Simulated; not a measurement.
# Si2Ru2As, PBE: a self-consistent calculation at fixed positions

Program: an electronic-structure code (development build), plane waves with its own PAW datasets. The cell is a known structure type with other elements put in, at an estimated volume. It was generated, and needn't be a real material.

## Input

Lengths are in Å, energies in eV and positions fractional. Keys for the starting density, mixing and convergence are left out.

```yaml
crystal:
  lattice:
    - [0.0, 3.9608, 0.0]
    - [3.9608, 0.0, 0.0]
    - [1.9804, 1.9804, -4.738491]
  atoms:
    - { symbol: Si, position: [0.389, 0.389, 0.222] }
    - { symbol: Si, position: [0.611, 0.611, 0.778] }
    - { symbol: Ru, position: [0.75, 0.25, 0.5] }
    - { symbol: Ru, position: [0.25, 0.75, 0.5] }
    - { symbol: As, position: [0.0, 0.0, 0.0] }
kpoints:
  mp_grid: { grid: [5, 5, 4], shift: [0.0, 0.0, 0.0] }
magnetization:
  spin_polarized: false
scf:
  occupations: { method: fermi_dirac, width: 0.0301 }
  lower_state_search: "off"
hamiltonian:
  pseudopotentials: { kind: paw }
  xc: pbe
basis:
  ecutwfc: 420
```

## Result

- Free energy: -17884.7003 eV per cell, -3576.9401 eV per atom (its zero depends on the PAW datasets)
- Energy extrapolated to zero smearing: -17884.6938 eV per cell
- Valence electrons: 55
- k-points at the start of the run: 33
- Spin: not polarised

Electrons near each atom are the smooth valence density's integral over a sphere (radii in Å: Si 1.40, Ru 1.40, As 1.40). The spheres may overlap, only waves up to 11 Å⁻¹ are summed, and the values aren't ionic charges.

| Atom | Electrons |
|---|---|
| Si 1 | 4.20 |
| Si 2 | 4.20 |
| Ru 3 | 15.50 |
| Ru 4 | 15.50 |
| As 5 | 13.74 |

Long-wave Fourier components of the smooth valence density, as its integral over the cell times exp(-iG·r), in electrons:

| h k l | d, Å | Re | Im |
|---|---|---|---|
| 0 0 1 | 4.739 | -12.6 | 0.00 |
| 0 1 0 | 3.655 | 8.52 | 0.00 |
| 0 1 1 | 3.655 | 8.52 | 0.00 |
| 1 0 0 | 3.655 | 8.52 | 0.00 |
| 1 0 1 | 3.655 | 8.52 | 0.00 |
| 1 1 1 | 2.801 | -6.79 | 0.00 |
| 1 -1 0 | 2.801 | -6.79 | 0.00 |
| 0 1 2 | 2.470 | 9.19 | 0.00 |
| 0 1 -1 | 2.470 | 9.19 | 0.00 |
| 1 0 2 | 2.470 | 9.19 | 0.00 |
| 1 0 -1 | 2.470 | 9.19 | 0.00 |
| 1 1 0 | 2.411 | 23.8 | 0.00 |
| 1 1 2 | 2.411 | 23.8 | 0.00 |
| 1 -1 1 | 2.411 | 23.9 | 0.00 |

This state isn't known to be the ground state.
